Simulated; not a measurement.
# Pd2H8Rb4, a composed functional: a self-consistent calculation at fixed positions

Program: an electronic-structure code (development build), plane waves with its own PAW datasets. The cell is strained, with displaced atoms. It was generated, and needn't be a real material.

## Input

Lengths are in Å, energies in eV and positions fractional. Keys for the starting density, mixing and convergence are left out.

```yaml
crystal:
  lattice:
    - [5.724764, 0.065551, 0.012152]
    - [0.065551, 5.668494, -0.038976]
    - [0.017717, -0.056822, 8.454662]
  atoms:
    - { symbol: Pd, position: [0.997679, 0.007448, 0.0005] }
    - { symbol: Pd, position: [0.495664, 0.502218, 0.499029] }
    - { symbol: H, position: [0.206182, 0.201457, 0.000889] }
    - { symbol: H, position: [0.295372, 0.701437, 0.49845] }
    - { symbol: H, position: [0.798899, 0.803799, 0.000274] }
    - { symbol: H, position: [0.698634, 0.293497, 0.494467] }
    - { symbol: H, position: [0.998918, 0.99761, 0.197474] }
    - { symbol: H, position: [0.497605, 0.495707, 0.698182] }
    - { symbol: H, position: [0.509423, 0.494004, 0.302155] }
    - { symbol: H, position: [0.997514, 0.994218, 0.7993] }
    - { symbol: Rb, position: [0.995119, 0.504363, 0.25216] }
    - { symbol: Rb, position: [0.00716, 0.486909, 0.747908] }
    - { symbol: Rb, position: [0.496549, 0.009902, 0.250157] }
    - { symbol: Rb, position: [0.50603, 0.998957, 0.748896] }
kpoints:
  mp_grid: { grid: [3, 3, 2], shift: [0.5, 0.0, 0.0] }
magnetization:
  spin_polarized: false
scf:
  occupations: { method: fermi_dirac }
  lower_state_search: "off"
hamiltonian:
  pseudopotentials: { kind: paw }
  xc:
    exchange: { pbe: { weight: 1.0, kappa: 1.293, mu: 0.2375 } }
    correlation: lda
basis:
  ecutwfc: 420
```

## Result

- Free energy: -27530.5153 eV per cell, -1966.4654 eV per atom (its zero depends on the PAW datasets)
- Energy extrapolated to zero smearing: -27530.5153 eV per cell
- Valence electrons: 80
- k-points at the start of the run: 10
- Spin: not polarised

Electrons near each atom are the smooth valence density's integral over a sphere (radii in Å: Pd 1.40, H 0.66, Rb 1.40). The spheres may overlap, only waves up to 11 Å⁻¹ are summed, and the values aren't ionic charges.

| Atom | Electrons |
|---|---|
| Pd 1 | 17.66 |
| Pd 2 | 17.72 |
| H 3 | 0.73 |
| H 4 | 0.75 |
| H 5 | 0.72 |
| H 6 | 0.73 |
| H 7 | 0.72 |
| H 8 | 0.71 |
| H 9 | 0.72 |
| H 10 | 0.71 |
| Rb 11 | 7.49 |
| Rb 12 | 7.49 |
| Rb 13 | 7.49 |
| Rb 14 | 7.49 |

Long-wave Fourier components of the smooth valence density, as its integral over the cell times exp(-iG·r), in electrons:

| h k l | d, Å | Re | Im |
|---|---|---|---|
| 0 0 1 | 8.454 | -0.28 | -0.20 |
| 1 0 0 | 5.724 | -0.02 | -0.15 |
| 0 1 0 | 5.667 | 0.06 | -1.32 |
| 1 0 1 | 4.749 | 32.5 | 0.68 |
| 0 1 -1 | 4.737 | 32.3 | -0.97 |
| 1 0 -1 | 4.730 | 32.1 | 0.56 |
| 0 1 1 | 4.678 | 32.6 | -0.79 |
| 0 0 2 | 4.227 | 5.91 | 0.06 |
| 1 1 0 | 4.074 | 9.43 | 0.10 |
| 1 -1 0 | 3.981 | 9.47 | 1.49 |
| 1 1 -1 | 3.680 | -3.28 | -0.47 |
| 1 1 1 | 3.661 | -2.98 | -0.75 |
| 1 -1 1 | 3.620 | 1.78 | 0.23 |
| 1 -1 -1 | 3.584 | 5.08 | 0.35 |

This state isn't known to be the ground state.
